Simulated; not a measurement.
# SrSn2Pd2, PBE with spin-orbit coupling: a self-consistent calculation at fixed positions

Program: an electronic-structure code (development build), plane waves with its own PAW datasets. The cell is a known structure type with other elements put in, then strained and with its atoms displaced. It was generated, and needn't be a real material.

## Input

Lengths are in Å, energies in eV and positions fractional. Keys for the starting density, mixing and convergence are left out.

```yaml
crystal:
  lattice:
    - [0.096343, 4.423664, 0.025455]
    - [4.385656, 0.096343, -0.053278]
    - [2.307911, 2.228036, -5.44268]
  atoms:
    - { symbol: Sr, position: [0.039142, 0.964781, 0.967562] }
    - { symbol: Sn, position: [0.348825, 0.358488, 0.228517] }
    - { symbol: Sn, position: [0.596078, 0.611236, 0.72974] }
    - { symbol: Pd, position: [0.724319, 0.284326, 0.511668] }
    - { symbol: Pd, position: [0.295437, 0.781178, 0.431943] }
kpoints:
  mp_grid: { grid: [5, 5, 4], shift: [0.0, 0.5, 0.5] }
magnetization:
  noncollinear: true
  spin_orbit: true
scf:
  occupations: { method: gaussian, width: 0.0749 }
hamiltonian:
  pseudopotentials: { kind: paw_fr }
  xc: pbe
basis:
  ecutwfc: 420
```

## Result

- Free energy: -29548.6585 eV per cell, -5909.7317 eV per atom (its zero depends on the PAW datasets)
- Energy extrapolated to zero smearing: -29548.6511 eV per cell
- Valence electrons: 74
- k-points at the start of the run: 50
- Spin: spinor wavefunctions, with every site's spin moment under 0.01 μB

Electrons near each atom are the smooth valence density's integral over a sphere (radii in Å: Sr 1.40, Sn 1.40, Pd 1.40). The spheres may overlap, only waves up to 11 Å⁻¹ are summed, and the values aren't ionic charges.

| Atom | Electrons |
|---|---|
| Sr 1 | 8.12 |
| Sn 2 | 12.66 |
| Sn 3 | 12.72 |
| Pd 4 | 17.58 |
| Pd 5 | 17.57 |

Long-wave Fourier components of the smooth valence density, as its integral over the cell times exp(-iG·r), in electrons:

| h k l | d, Å | Re | Im |
|---|---|---|---|
| 0 0 1 | 5.427 | -22.4 | -3.81 |
| 1 0 0 | 4.112 | -14.5 | -3.66 |
| 0 1 1 | 4.098 | -1.17 | -0.87 |
| 1 0 1 | 4.076 | -8.17 | -4.65 |
| 0 1 0 | 4.028 | -8.26 | 0.10 |
| 1 1 1 | 3.183 | -3.64 | 9.81 |
| 1 -1 0 | 3.046 | -2.11 | -4.12 |
| 0 1 2 | 2.825 | 2.71 | 4.70 |
| 1 0 -1 | 2.817 | 24.4 | -3.81 |
| 1 0 2 | 2.783 | 19.6 | 6.93 |
| 0 1 -1 | 2.756 | 9.99 | 1.66 |
| 1 1 2 | 2.756 | 24.7 | 3.34 |
| 1 1 0 | 2.735 | 24.4 | -5.71 |
| 0 0 2 | 2.714 | 6.80 | 4.20 |

This state isn't known to be the ground state.
